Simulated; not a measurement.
# OsZr, a composed functional: a self-consistent calculation at fixed positions

Program: an electronic-structure code (development build), plane waves with its own PAW datasets. The cell is a known structure type with other elements put in, at an estimated volume. It was generated, and needn't be a real material.

## Input

Lengths are in Å, energies in eV and positions fractional. Keys for the starting density, mixing and convergence are left out.

```yaml
crystal:
  lattice:
    - [3.184914, 0.0, 0.0]
    - [0.0, 3.184914, 0.0]
    - [0.0, 0.0, 3.184914]
  atoms:
    - { symbol: Os, position: [0.5, 0.5, 0.5] }
    - { symbol: Zr, position: [0.0, 0.0, 0.0] }
kpoints:
  mp_grid: { grid: [6, 6, 6], shift: [0.5, 0.5, 0.5] }
magnetization:
  spin_polarized: false
scf:
  occupations: { method: gaussian, width: 0.115 }
  lower_state_search: "off"
hamiltonian:
  pseudopotentials: { kind: paw }
  xc: { exchange: rpw86, correlation: lda }
basis:
  ecutwfc: 420
```

## Result

- Free energy: -15816.6640 eV per cell, -7908.3320 eV per atom (its zero depends on the PAW datasets)
- Energy extrapolated to zero smearing: -15816.6571 eV per cell
- Valence electrons: 28
- k-points at the start of the run: 10
- Spin: not polarised

Electrons near each atom are the smooth valence density's integral over a sphere (radii in Å: Os 1.40, Zr 1.40). The spheres may overlap, only waves up to 11 Å⁻¹ are summed, and the values aren't ionic charges.

| Atom | Electrons |
|---|---|
| Os 1 | 15.13 |
| Zr 2 | 10.49 |

Long-wave Fourier components of the smooth valence density, as its integral over the cell times exp(-iG·r), in electrons:

| h k l | d, Å | Re | Im |
|---|---|---|---|
| 0 0 1 | 3.185 | -3.31 | 0.00 |
| 0 1 0 | 3.185 | -3.31 | 0.00 |
| 1 0 0 | 3.185 | -3.31 | 0.00 |
| 0 1 1 | 2.252 | 10.2 | 0.00 |
| 0 1 -1 | 2.252 | 10.2 | 0.00 |
| 1 0 1 | 2.252 | 10.2 | 0.00 |
| 1 0 -1 | 2.252 | 10.2 | 0.00 |
| 1 1 0 | 2.252 | 10.2 | 0.00 |
| 1 -1 0 | 2.252 | 10.2 | 0.00 |
| 1 1 1 | 1.839 | -1.62 | 0.00 |
| 1 1 -1 | 1.839 | -1.62 | 0.00 |
| 1 -1 1 | 1.839 | -1.62 | 0.00 |
| 1 -1 -1 | 1.839 | -1.62 | 0.00 |
| 0 0 2 | 1.593 | 4.72 | 0.00 |

This state isn't known to be the ground state.
